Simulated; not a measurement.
# La2Se2Te4, PBE: a self-consistent calculation at fixed positions

Program: an electronic-structure code (development build), plane waves with its own PAW datasets. The cell is a known structure type with other elements put in, then strained and with its atoms displaced. It was generated, and needn't be a real material.

## Input

Lengths are in Å, energies in eV and positions fractional. Keys for the starting density, mixing and convergence are left out.

```yaml
crystal:
  lattice:
    - [4.318231, -0.003721, 0.019401]
    - [2.170045, -12.546969, 0.050871]
    - [-0.019446, 0.014051, -4.337229]
  atoms:
    - { symbol: La, position: [0.224893, 0.65621, 0.800067] }
    - { symbol: La, position: [0.882944, 0.354656, 0.19558] }
    - { symbol: Se, position: [0.337664, 0.425789, 0.771019] }
    - { symbol: Se, position: [0.646331, 0.60037, 0.286673] }
    - { symbol: Te, position: [0.930441, 0.133013, 0.751651] }
    - { symbol: Te, position: [0.026726, 0.860876, 0.219336] }
    - { symbol: Te, position: [0.609015, 0.846928, 0.78308] }
    - { symbol: Te, position: [0.436205, 0.170315, 0.271464] }
kpoints:
  mp_grid: { grid: [4, 2, 4], shift: [0.5, 0.5, 0.0] }
magnetization:
  spin_polarized: false
scf:
  occupations: { method: fermi_dirac }
  lower_state_search: "off"
hamiltonian:
  pseudopotentials: { kind: paw }
  xc: pbe
basis:
  ecutwfc: 420
```

## Result

- Free energy: -51366.4239 eV per cell, -6420.8030 eV per atom (its zero depends on the PAW datasets)
- Energy extrapolated to zero smearing: -51366.3837 eV per cell
- Valence electrons: 118
- k-points at the start of the run: 16
- Spin: not polarised

Electrons near each atom are the smooth valence density's integral over a sphere (radii in Å: La 1.40, Se 1.40, Te 1.40). The spheres may overlap, only waves up to 11 Å⁻¹ are summed, and the values aren't ionic charges.

| Atom | Electrons |
|---|---|
| La 1 | 8.26 |
| La 2 | 8.18 |
| Se 3 | 15.10 |
| Se 4 | 15.12 |
| Te 5 | 14.01 |
| Te 6 | 14.14 |
| Te 7 | 14.17 |
| Te 8 | 14.11 |

Long-wave Fourier components of the smooth valence density, as the integral over the cell of the density times exp(-iG·r), in electrons:

| h k l | d, Å | Re | Im |
|---|---|---|---|
| 0 1 0 | 12.545 | -2.07 | 2.11 |
| 0 2 0 | 6.272 | -8.31 | -0.69 |
| 0 0 1 | 4.337 | 6.24 | 0.36 |
| 1 1 0 | 4.257 | 5.76 | 5.21 |
| 1 0 0 | 4.254 | -6.86 | 3.10 |
| 0 3 0 | 4.182 | -29.1 | 0.98 |
| 0 1 -1 | 4.107 | -1.03 | 1.99 |
| 0 1 1 | 4.091 | 2.44 | 2.88 |
| 1 2 0 | 3.840 | 3.45 | 4.16 |
| 1 -1 0 | 3.834 | 20.8 | 7.46 |
| 0 2 -1 | 3.578 | 8.08 | 3.56 |
| 0 2 1 | 3.557 | -10.8 | 15.1 |
| 1 3 0 | 3.276 | -10.9 | -6.24 |
| 1 -2 0 | 3.270 | -8.06 | -7.97 |

This state isn't known to be the ground state.
